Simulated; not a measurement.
# Ge2Zn2O4, r2SCAN0: a self-consistent calculation at fixed positions

Program: an electronic-structure code (development build), plane waves with its own PAW datasets. The cell is a known structure type with other elements put in, at an estimated volume. It was generated, and needn't be a real material.

## Input

Lengths are in Å, energies in eV and positions fractional. Keys for the starting density, mixing and convergence are left out.

```yaml
crystal:
  lattice:
    - [0.0, 4.843487, 0.0]
    - [4.843487, 0.0, 0.0]
    - [2.421743, 2.421743, -4.77252]
  atoms:
    - { symbol: Ge, position: [0.5, 0.5, 0.0] }
    - { symbol: Ge, position: [0.25, 0.75, 0.5] }
    - { symbol: Zn, position: [0.0, 0.0, 0.0] }
    - { symbol: Zn, position: [0.75, 0.25, 0.5] }
    - { symbol: O, position: [0.375, 0.389, 0.75] }
    - { symbol: O, position: [0.611, 0.125, 0.25] }
    - { symbol: O, position: [0.875, 0.861, 0.75] }
    - { symbol: O, position: [0.139, 0.625, 0.25] }
kpoints:
  mp_grid: { grid: [3, 3, 2], shift: [0, 0, 0] }
magnetization:
  spin_polarized: false
scf:
  occupations: { method: methfessel_paxton, width: 0.2008 }
hamiltonian:
  pseudopotentials: { kind: paw }
  xc: r2scan0
basis:
  ecutwfc: 500
```

## Result

The hybrid ran on the mesh above. Its free energy and density were then corrected to a 4×4×4 mesh, by adding the change that an r2SCAN run showed between the two meshes.

- Free energy: -17520.7304 eV per cell, -2190.0913 eV per atom (its zero depends on the PAW datasets)
- Valence electrons: 76
- k-points at the start of the run: 8
- Spin: not polarised

Electrons near each atom are the smooth valence density's integral over a sphere (radii in Å: Ge 1.40, Zn 1.40, O 0.95). The spheres may overlap, only waves up to 11 Å⁻¹ are summed, and the values aren't ionic charges.

| Atom | Electrons |
|---|---|
| Ge 1 | 12.97 |
| Ge 2 | 12.97 |
| Zn 3 | 11.11 |
| Zn 4 | 11.11 |
| O 5 | 5.68 |
| O 6 | 5.68 |
| O 7 | 5.68 |
| O 8 | 5.68 |

Long-wave Fourier components of the smooth valence density, as its integral over the cell times exp(-iG·r), in electrons:

| h k l | d, Å | Re | Im |
|---|---|---|---|
| 0 1 0 | 4.319 | -2.14 | 2.14 |
| 1 0 0 | 4.319 | -2.14 | -2.14 |
| 0 1 1 | 4.319 | -2.14 | -2.14 |
| 1 0 1 | 4.319 | -2.14 | 2.14 |
| 1 1 0 | 2.783 | 34.5 | 17.2 |
| 1 -1 1 | 2.783 | 34.5 | 17.2 |
| 1 -1 -1 | 2.783 | 34.5 | -17.2 |
| 1 1 2 | 2.783 | 34.5 | -17.2 |
| 0 1 -1 | 2.659 | -0.56 | -0.56 |
| 1 0 -1 | 2.659 | -0.56 | 0.56 |
| 0 1 2 | 2.659 | -0.56 | 0.56 |
| 1 0 2 | 2.659 | -0.56 | -0.56 |
| 0 2 1 | 2.422 | 16.8 | 0.00 |
| 2 0 1 | 2.422 | 16.8 | 0.00 |

This state isn't known to be the ground state.
